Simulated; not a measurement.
# NiAgSi, PBE0: a self-consistent calculation at fixed positions

Program: an electronic-structure code (development build), plane waves with its own PAW datasets. The cell is a known structure type with other elements put in, then strained and with its atoms displaced. It was generated, and needn't be a real material.

## Input

Lengths are in Å, energies in eV and positions fractional. Keys for the starting density, mixing and convergence are left out.

```yaml
crystal:
  lattice:
    - [3.781672, -0.052936, 0.065452]
    - [-1.93668, 3.149794, -0.052402]
    - [0.063977, -0.022208, 3.932266]
  atoms:
    - { symbol: Ni, position: [0.679446, 0.305336, 0.475522], spin: 2.0 }
    - { symbol: Ag, position: [0.036113, 0.989043, 0.007512] }
    - { symbol: Si, position: [0.301419, 0.634248, 0.494429] }
kpoints:
  mp_grid: { grid: [3, 4, 3], shift: [0, 0, 0] }
magnetization:
  spin_polarized: true
scf:
  occupations: { method: fermi_dirac }
hamiltonian:
  pseudopotentials: { kind: paw }
  xc: pbe0
basis:
  ecutwfc: 420
```

## Result

The hybrid ran on the mesh above. Its free energy and density were then corrected to a 6×6×5 mesh, by adding the change that a PBE run showed between the two meshes.

- Free energy: -14066.7134 eV per cell, -4688.9045 eV per atom (its zero depends on the PAW datasets)
- Valence electrons: 41
- k-points at the start of the run: 19
- Spin: collinear
- Total spin moment of the cell: about -0.1 μB

Electrons near each atom are the smooth valence density's integral over a sphere (radii in Å: Ni 1.38, Ag 1.40, Si 1.40). The spheres may overlap, only waves up to 11 Å⁻¹ are summed, and the values aren't ionic charges. The spin moments are the program's own, from other spheres that don't overlap.

| Atom | Electrons | Spin moment, μB |
|---|---|---|
| Ni 1 | 18.21 | -0.02 |
| Ag 2 | 18.01 | 0.00 |
| Si 3 | 3.91 | -0.01 |

Long-wave Fourier components of the smooth valence density, as its integral over the cell times exp(-iG·r), in electrons:

| h k l | d, Å | Re | Im |
|---|---|---|---|
| 0 0 1 | 3.930 | -2.12 | -3.09 |
| 1 -1 0 | 3.275 | 2.11 | -12.9 |
| 1 0 0 | 3.193 | 6.46 | 8.62 |
| 0 1 0 | 3.122 | 7.47 | -11.4 |
| 1 -1 1 | 2.560 | 18.1 | 5.92 |
| 1 0 1 | 2.506 | 17.5 | -12.7 |
| 1 -1 -1 | 2.474 | 20.5 | 4.21 |
| 0 1 -1 | 2.458 | 16.7 | 11.6 |
| 1 0 -1 | 2.452 | 14.1 | -13.2 |
| 0 1 1 | 2.432 | 13.2 | 11.8 |
| 0 0 2 | 1.965 | 18.2 | 2.37 |
| 2 -1 0 | 1.889 | 16.0 | -7.16 |
| 1 -2 0 | 1.845 | 15.7 | -6.73 |
| 1 1 0 | 1.802 | 16.4 | -0.29 |

This state isn't known to be the ground state.
